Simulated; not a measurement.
# ThAu2In, a composed functional: a self-consistent calculation at fixed positions

Program: an electronic-structure code (development build), plane waves with its own PAW datasets. The cell is strained, with displaced atoms. It was generated, and needn't be a real material.

## Input

Lengths are in Å, energies in eV and positions fractional. Keys for the starting density, mixing and convergence are left out.

```yaml
crystal:
  lattice:
    - [-0.054544, 3.700513, 3.567625]
    - [3.639534, 0.002453, 3.510629]
    - [3.639289, 3.643272, 0.002697]
  atoms:
    - { symbol: Th, position: [0.490058, 0.482668, 0.517431] }
    - { symbol: Au, position: [0.283165, 0.251418, 0.316202] }
    - { symbol: Au, position: [0.797169, 0.764685, 0.740622] }
    - { symbol: In, position: [0.96755, 0.989232, 0.98423] }
kpoints:
  mp_grid: { grid: [3, 3, 3], shift: [0, 0, 0] }
magnetization:
  spin_polarized: false
scf:
  occupations: { method: fermi_dirac }
hamiltonian:
  pseudopotentials: { kind: paw }
  xc: { preset: r2scan0, exx: 0.38 }
basis:
  ecutwfc: 500
```

## Result

The hybrid ran on the mesh above. Its free energy and density were then corrected to a 4×4×4 mesh, by adding the change that an r2SCAN run showed between the two meshes.

- Free energy: -45171.0010 eV per cell, -11292.7503 eV per atom (its zero depends on the PAW datasets)
- Valence electrons: 63
- k-points at the start of the run: 14
- Spin: not polarised

Electrons near each atom are the smooth valence density's integral over a sphere (radii in Å: Th 1.40, Au 1.40, In 1.40). The spheres may overlap, only waves up to 11 Å⁻¹ are summed, and the values aren't ionic charges.

| Atom | Electrons |
|---|---|
| Th 1 | 8.43 |
| Au 2 | 18.03 |
| Au 3 | 17.98 |
| In 4 | 11.47 |

Long-wave Fourier components of the smooth valence density, as its integral over the cell times exp(-iG·r), in electrons:

| h k l | d, Å | Re | Im |
|---|---|---|---|
| 1 0 0 | 4.249 | 4.33 | 1.21 |
| 1 1 1 | 4.165 | 6.64 | 0.96 |
| 0 0 1 | 4.161 | -3.45 | 2.84 |
| 0 1 0 | 4.159 | 4.57 | -0.10 |
| 1 0 1 | 3.670 | -10.7 | 13.7 |
| 0 1 1 | 3.666 | -12.2 | 7.61 |
| 1 1 0 | 3.537 | -12.2 | 11.2 |
| 1 -1 0 | 2.613 | 29.2 | -3.31 |
| 1 1 2 | 2.575 | 23.0 | -8.64 |
| 2 1 1 | 2.568 | 22.7 | -9.62 |
| 1 0 -1 | 2.565 | 28.1 | -0.30 |
| 1 2 1 | 2.527 | 24.9 | -6.89 |
| 0 1 -1 | 2.526 | 27.4 | 2.74 |
| 2 0 1 | 2.228 | 5.09 | 1.01 |

This state isn't known to be the ground state.
